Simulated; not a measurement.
# YbTl, r2SCAN: a self-consistent calculation at fixed positions

Program: an electronic-structure code (development build), plane waves with its own PAW datasets. The cell is disordered. It was generated, and needn't be a real material.

## Input

Lengths are in Å, energies in eV and positions fractional. Keys for the starting density, mixing and convergence are left out.

```yaml
crystal:
  lattice:
    - [3.958304, -0.154256, 0.240543]
    - [-0.019252, 3.890058, -0.116929]
    - [-0.183198, 0.268003, 4.150349]
  atoms:
    - { symbol: Yb, position: [0.754572, 0.107182, 0.874902] }
    - { symbol: Tl, position: [0.358942, 0.588526, 0.380763] }
kpoints:
  mp_grid: { grid: [5, 5, 4], shift: [0.5, 0.0, 0.0] }
magnetization:
  spin_polarized: false
scf:
  occupations: { method: fermi_dirac }
  lower_state_search: standard
hamiltonian:
  pseudopotentials: { kind: paw }
  xc: r2scan
basis:
  ecutwfc: 500
```

## Result

- Free energy: -25265.2399 eV per cell, -12632.6199 eV per atom (its zero depends on the PAW datasets)
- Energy extrapolated to zero smearing: -25265.1877 eV per cell
- Valence electrons: 37
- k-points at the start of the run: 51
- Spin: not polarised

Electrons near each atom are the smooth valence density's integral over a sphere (radii in Å: Yb 1.40, Tl 1.40). The spheres may overlap, only waves up to 11 Å⁻¹ are summed, and the values aren't ionic charges.

| Atom | Electrons |
|---|---|
| Yb 1 | 21.93 |
| Tl 2 | 11.33 |

Long-wave Fourier components of the smooth valence density, as its integral over the cell times exp(-iG·r), in electrons:

| h k l | d, Å | Re | Im |
|---|---|---|---|
| 0 0 1 | 4.160 | 6.81 | 7.30 |
| 1 0 0 | 3.964 | -5.11 | 11.9 |
| 0 1 0 | 3.885 | 7.09 | -6.98 |
| 1 0 1 | 2.892 | -11.5 | 18.3 |
| 0 1 1 | 2.891 | 22.5 | 3.07 |
| 1 0 -1 | 2.848 | 18.0 | 11.8 |
| 1 -1 0 | 2.841 | -8.73 | 19.2 |
| 0 1 -1 | 2.791 | 3.39 | -21.7 |
| 1 1 0 | 2.713 | 15.8 | 13.8 |
| 1 -1 -1 | 2.362 | -1.87 | 10.7 |
| 1 -1 1 | 2.330 | -10.9 | -2.03 |
| 1 1 1 | 2.310 | -3.44 | 9.52 |
| 1 1 -1 | 2.236 | 9.21 | 2.97 |
| 0 0 2 | 2.080 | 0.28 | 16.5 |

This state isn't known to be the ground state.
